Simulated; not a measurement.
# O8B4Lu2, a composed functional: a self-consistent calculation at fixed positions

Program: an electronic-structure code (development build), plane waves with its own PAW datasets. The cell is a known structure type with other elements put in, at an estimated volume. It was generated, and needn't be a real material.

## Input

Lengths are in Å, energies in eV and positions fractional. Keys for the starting density, mixing and convergence are left out.

```yaml
crystal:
  lattice:
    - [4.971365, 2.969539, 0.0]
    - [4.971365, -2.969539, 0.0]
    - [1.495318, 0.0, -4.521428]
  atoms:
    - { symbol: O, position: [0.49453, 0.79275, 0.0195] }
    - { symbol: O, position: [0.20725, 0.50547, 0.4805] }
    - { symbol: O, position: [0.50547, 0.20725, 0.9805] }
    - { symbol: O, position: [0.79275, 0.49453, 0.5195] }
    - { symbol: B, position: [0.92276, 0.70736, 0.3717] }
    - { symbol: B, position: [0.29264, 0.07724, 0.1283] }
    - { symbol: B, position: [0.07724, 0.29264, 0.6283] }
    - { symbol: B, position: [0.70736, 0.92276, 0.8717] }
    - { symbol: Lu, position: [0.34699, 0.65301, 0.75] }
    - { symbol: Lu, position: [0.65301, 0.34699, 0.25] }
    - { symbol: O, position: [0.95441, 0.77231, 0.0287] }
    - { symbol: O, position: [0.22769, 0.04559, 0.4713] }
    - { symbol: O, position: [0.04559, 0.22769, 0.9713] }
    - { symbol: O, position: [0.77231, 0.95441, 0.5287] }
kpoints:
  mp_grid: { grid: [4, 4, 4], shift: [0.0, 0.0, 0.0] }
magnetization:
  spin_polarized: false
scf:
  occupations: { method: gaussian, width: 0.011 }
  lower_state_search: "off"
hamiltonian:
  pseudopotentials: { kind: paw }
  xc: { exchange: rpbe, correlation: lyp }
basis:
  ecutwfc: 420
```

## Result

- Free energy: -34663.9116 eV per cell, -2475.9937 eV per atom (its zero depends on the PAW datasets)
- Energy extrapolated to zero smearing: -34663.9111 eV per cell
- Valence electrons: 110
- k-points at the start of the run: 24
- Spin: not polarised

Electrons near each atom are the smooth valence density's integral over a sphere (radii in Å: O 0.95, B 1.15, Lu 1.40). The spheres may overlap, only waves up to 11 Å⁻¹ are summed, and the values aren't ionic charges.

| Atom | Electrons |
|---|---|
| O 1 | 5.85 |
| O 2 | 5.85 |
| O 3 | 5.85 |
| O 4 | 5.85 |
| B 5 | 3.77 |
| B 6 | 3.77 |
| B 7 | 3.77 |
| B 8 | 3.77 |
| Lu 9 | 23.37 |
| Lu 10 | 23.37 |
| O 11 | 5.89 |
| O 12 | 5.89 |
| O 13 | 5.89 |
| O 14 | 5.89 |

Long-wave Fourier components of the smooth valence density, as its integral over the cell times exp(-iG·r), in electrons:

| h k l | d, Å | Re | Im |
|---|---|---|---|
| 0 1 0 | 5.027 | -18.1 | 0.00 |
| 1 0 0 | 5.027 | -18.1 | 0.00 |
| 1 1 0 | 4.720 | 28.7 | 0.00 |
| 0 1 1 | 3.682 | -21.0 | 0.00 |
| 1 0 1 | 3.682 | 21.0 | 0.00 |
| 0 1 -1 | 3.113 | 31.9 | 0.00 |
| 1 0 -1 | 3.113 | -31.9 | 0.00 |
| 1 -1 0 | 2.970 | -8.83 | 0.00 |
| 1 2 0 | 2.780 | -24.9 | 0.00 |
| 2 1 0 | 2.780 | -24.9 | 0.00 |
| 1 2 1 | 2.731 | -31.0 | 0.00 |
| 2 1 1 | 2.731 | 31.0 | 0.00 |
| 0 2 0 | 2.514 | -10.8 | 0.00 |
| 2 0 0 | 2.514 | -10.8 | 0.00 |

This state isn't known to be the ground state.
